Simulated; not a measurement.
# Mg4Se8, a composed functional: a self-consistent calculation at fixed positions

Program: an electronic-structure code (development build), plane waves with its own PAW datasets. The cell is a known structure type with other elements put in, at an estimated volume, with no exact symmetry. It was generated, and needn't be a real material.

## Input

Lengths are in Å, energies in eV and positions fractional. Keys for the starting density, mixing and convergence are left out.

```yaml
crystal:
  lattice:
    - [6.56491625, 0.10435504, -0.09509519]
    - [0.10435504, 6.40723767, 0.05747319]
    - [-0.09509519, 0.05747319, 7.05733448]
  atoms:
    - { symbol: Mg, position: [0.022703, 0.992802, 0.989689] }
    - { symbol: Mg, position: [0.504365, 0.984442, 0.506822] }
    - { symbol: Mg, position: [0.496687, 0.497978, 0.980447] }
    - { symbol: Mg, position: [0.996534, 0.508788, 0.506529] }
    - { symbol: Se, position: [0.396796, 0.406418, 0.404325] }
    - { symbol: Se, position: [0.137034, 0.62105, 0.898436] }
    - { symbol: Se, position: [0.885129, 0.119003, 0.613374] }
    - { symbol: Se, position: [0.6054, 0.91055, 0.117027] }
    - { symbol: Se, position: [0.599997, 0.623038, 0.599353] }
    - { symbol: Se, position: [0.888857, 0.371899, 0.089024] }
    - { symbol: Se, position: [0.121141, 0.893057, 0.37801] }
    - { symbol: Se, position: [0.392048, 0.088581, 0.895558] }
kpoints:
  mp_grid: { grid: [3, 3, 3], shift: [0.0, 0.0, 0.5] }
magnetization:
  spin_polarized: false
scf:
  occupations: { method: gaussian, width: 0.2641 }
  lower_state_search: "off"
hamiltonian:
  pseudopotentials: { kind: paw }
  xc: { exchange: pbe, correlation: vwn5 }
basis:
  ecutwfc: 420
```

## Result

- Free energy: -51816.5930 eV per cell, -4318.0494 eV per atom (its zero depends on the PAW datasets)
- Energy extrapolated to zero smearing: -51816.5923 eV per cell
- Valence electrons: 168
- k-points at the start of the run: 14
- Spin: not polarised

Electrons near each atom are the smooth valence density's integral over a sphere (radii in Å: Mg 1.40, Se 1.40). The spheres may overlap, only waves up to 11 Å⁻¹ are summed, and the values aren't ionic charges.

| Atom | Electrons |
|---|---|
| Mg 1 | 8.91 |
| Mg 2 | 8.92 |
| Mg 3 | 8.83 |
| Mg 4 | 8.74 |
| Se 5 | 15.01 |
| Se 6 | 15.02 |
| Se 7 | 14.94 |
| Se 8 | 15.06 |
| Se 9 | 15.13 |
| Se 10 | 14.92 |
| Se 11 | 14.94 |
| Se 12 | 15.12 |

Long-wave Fourier components of the smooth valence density, as its integral over the cell times exp(-iG·r), in electrons:

| h k l | d, Å | Re | Im |
|---|---|---|---|
| 0 0 1 | 7.054 | 1.00 | 2.20 |
| 1 0 0 | 6.560 | -4.17 | -3.57 |
| 0 1 0 | 6.404 | 3.58 | 2.51 |
| 1 0 -1 | 4.873 | 2.66 | -2.50 |
| 0 1 1 | 4.784 | 4.32 | -4.82 |
| 1 0 1 | 4.737 | 2.65 | -3.39 |
| 0 1 -1 | 4.700 | 3.29 | -0.52 |
| 1 1 0 | 4.659 | 6.58 | -3.21 |
| 1 -1 0 | 4.510 | -5.82 | 4.43 |
| 1 1 -1 | 3.901 | -12.8 | -0.60 |
| 1 1 1 | 3.875 | -10.6 | 1.08 |
| 1 -1 -1 | 3.856 | -16.2 | -2.98 |
| 1 -1 1 | 3.746 | -20.2 | -2.68 |
| 0 0 2 | 3.527 | 53.1 | 1.82 |

This state isn't known to be the ground state.
